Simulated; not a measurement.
# Lu2Cu4O6, LDA +U: a self-consistent calculation at fixed positions

Program: an electronic-structure code (development build), plane waves with its own PAW datasets. The cell is a known structure type with other elements put in, at an estimated volume. It was generated, and needn't be a real material.

## Input

Lengths are in Å, energies in eV and positions fractional. Keys for the starting density, mixing and convergence are left out.

```yaml
crystal:
  lattice:
    - [4.230678, 0.0, 0.0]
    - [0.0, 9.88921, 0.0]
    - [0.0, 0.0, 3.373966]
  atoms:
    - { symbol: Lu, position: [0.25, 0.25, 0.369] }
    - { symbol: Lu, position: [0.75, 0.75, 0.631] }
    - { symbol: Cu, position: [0.75, 0.086, 0.82] }
    - { symbol: Cu, position: [0.75, 0.414, 0.82] }
    - { symbol: Cu, position: [0.25, 0.914, 0.18] }
    - { symbol: Cu, position: [0.25, 0.586, 0.18] }
    - { symbol: O, position: [0.75, 0.25, 0.453] }
    - { symbol: O, position: [0.25, 0.75, 0.547] }
    - { symbol: O, position: [0.25, 0.094, 0.869] }
    - { symbol: O, position: [0.25, 0.406, 0.869] }
    - { symbol: O, position: [0.75, 0.906, 0.131] }
    - { symbol: O, position: [0.75, 0.594, 0.131] }
kpoints:
  mp_grid: { grid: [4, 2, 5], shift: [0.0, 0.5, 0.0] }
magnetization:
  spin_polarized: false
scf:
  occupations: { method: fermi_dirac }
  lower_state_search: "off"
hamiltonian:
  pseudopotentials: { kind: paw }
  xc: lda
  hubbard:
    projectors: all-electron-ortho-atomic
    sites: [{ species: Cu, l: d, u_eff: 3.8 }]
basis:
  ecutwfc: 420
```

## Result

- Free energy: -58542.3505 eV per cell, -4878.5292 eV per atom (its zero depends on the PAW datasets)
- Energy extrapolated to zero smearing: -58542.2584 eV per cell
- Valence electrons: 162
- k-points at the start of the run: 9
- Spin: not polarised

Electrons near each atom are the smooth valence density's integral over a sphere (radii in Å: Lu 1.40, Cu 1.40, O 0.95). The spheres may overlap, only waves up to 11 Å⁻¹ are summed, and the values aren't ionic charges.

| Atom | Electrons |
|---|---|
| Lu 1 | 23.25 |
| Lu 2 | 23.25 |
| Cu 3 | 18.62 |
| Cu 4 | 18.62 |
| Cu 5 | 18.62 |
| Cu 6 | 18.62 |
| O 7 | 5.69 |
| O 8 | 5.69 |
| O 9 | 5.62 |
| O 10 | 5.62 |
| O 11 | 5.62 |
| O 12 | 5.62 |

Eigenvalues of the Hubbard occupation matrices (for one spin):

- Cu 3 3d: 0.88 0.98 0.99 0.99 0.99
- Cu 4 3d: 0.88 0.98 0.99 0.99 0.99
- Cu 5 3d: 0.88 0.98 0.99 0.99 0.99
- Cu 6 3d: 0.88 0.98 0.99 0.99 0.99

Long-wave Fourier components of the smooth valence density, as its integral over the cell times exp(-iG·r), in electrons:

| h k l | d, Å | Re | Im |
|---|---|---|---|
| 0 2 0 | 4.945 | -13.0 | 0.00 |
| 1 1 0 | 3.890 | -7.23 | 0.00 |
| 1 -1 0 | 3.890 | 7.23 | 0.00 |
| 0 0 1 | 3.374 | 4.84 | 0.00 |
| 0 1 1 | 3.193 | 6.55 | 0.00 |
| 0 1 -1 | 3.193 | -6.55 | 0.00 |
| 0 2 1 | 2.787 | 46.1 | 0.00 |
| 0 2 -1 | 2.787 | 46.1 | 0.00 |
| 1 0 1 | 2.638 | -58.5 | 0.00 |
| 1 0 -1 | 2.638 | 58.5 | 0.00 |
| 1 3 0 | 2.600 | 62.0 | 0.00 |
| 1 -3 0 | 2.600 | -62.0 | 0.00 |
| 1 1 1 | 2.549 | 19.3 | 0.00 |
| 1 1 -1 | 2.549 | 19.3 | 0.00 |

This state isn't known to be the ground state.
